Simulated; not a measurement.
# Pb2Ag2V2O2, r2SCAN +U: a self-consistent calculation at fixed positions

Program: an electronic-structure code (development build), plane waves with its own PAW datasets. The cell is a known structure type with other elements put in, at an estimated volume. It was generated, and needn't be a real material.

## Input

Lengths are in Å, energies in eV and positions fractional. Keys for the starting density, mixing and convergence are left out.

```yaml
crystal:
  lattice:
    - [3.66474753, 0.0, 0.0]
    - [0.0, 3.66474753, 0.0]
    - [0.0, 0.0, 10.19059383]
  atoms:
    - { symbol: Pb, position: [0.25, 0.25, 0.8912] }
    - { symbol: Pb, position: [0.75, 0.75, 0.1088] }
    - { symbol: Ag, position: [0.25, 0.25, 0.3447] }
    - { symbol: Ag, position: [0.75, 0.75, 0.6553] }
    - { symbol: V, position: [0.25, 0.25, 0.596] }
    - { symbol: V, position: [0.75, 0.75, 0.404] }
    - { symbol: O, position: [0.75, 0.25, 0.0] }
    - { symbol: O, position: [0.25, 0.75, 0.0] }
kpoints:
  mp_grid: { grid: [5, 5, 2], shift: [0.5, 0.5, 0.5] }
magnetization:
  spin_polarized: true
scf:
  occupations: { method: fermi_dirac }
hamiltonian:
  pseudopotentials: { kind: paw }
  xc: r2scan
  hubbard: { projectors: atomic, sites: [{ species: V, l: d, u_eff: 2.22 }] }
basis:
  ecutwfc: 500
```

## Result

- Free energy: -46013.0465 eV per cell, -5751.6308 eV per atom (its zero depends on the PAW datasets)
- Energy extrapolated to zero smearing: -46013.0387 eV per cell
- Valence electrons: 104
- k-points at the start of the run: 25 (the crystal's symmetry wasn't imposed)
- Spin: collinear
- Total spin moment of the cell: about 0.0 μB

Electrons near each atom are the smooth valence density's integral over a sphere (radii in Å: Pb 1.40, Ag 1.40, V 1.40, O 0.95). The spheres may overlap, only waves up to 11 Å⁻¹ are summed, and the values aren't ionic charges. The spin moments are the program's own, from other spheres that don't overlap.

| Atom | Electrons | Spin moment, μB |
|---|---|---|
| Pb 1 | 12.31 | -0.01 |
| Pb 2 | 12.31 | 0.01 |
| Ag 3 | 18.30 | 0.08 |
| Ag 4 | 18.30 | -0.08 |
| V 5 | 12.00 | -2.71 |
| V 6 | 12.00 | 2.71 |
| O 7 | 5.87 | 0.00 |
| O 8 | 5.87 | 0.00 |

Long-wave Fourier components of the smooth valence density, as its integral over the cell times exp(-iG·r), in electrons:

| h k l | d, Å | Re | Im |
|---|---|---|---|
| 0 0 1 | 10.191 | -9.01 | 0.00 |
| 0 0 2 | 5.095 | 10.9 | 0.00 |
| 0 1 1 | 3.449 | -1.67 | 0.00 |
| 0 1 -1 | 3.449 | 1.67 | 0.00 |
| 1 0 1 | 3.449 | -1.67 | 0.00 |
| 1 0 -1 | 3.449 | 1.67 | 0.00 |
| 0 0 3 | 3.397 | 32.8 | 0.00 |
| 0 1 2 | 2.975 | 22.5 | 0.00 |
| 0 1 -2 | 2.975 | -22.5 | 0.00 |
| 1 0 2 | 2.975 | 22.5 | 0.00 |
| 1 0 -2 | 2.975 | -22.5 | 0.00 |
| 1 1 0 | 2.591 | -41.7 | 0.00 |
| 1 -1 0 | 2.591 | 41.7 | 0.00 |
| 0 0 4 | 2.548 | -30.5 | 0.00 |

This state isn't known to be the ground state.
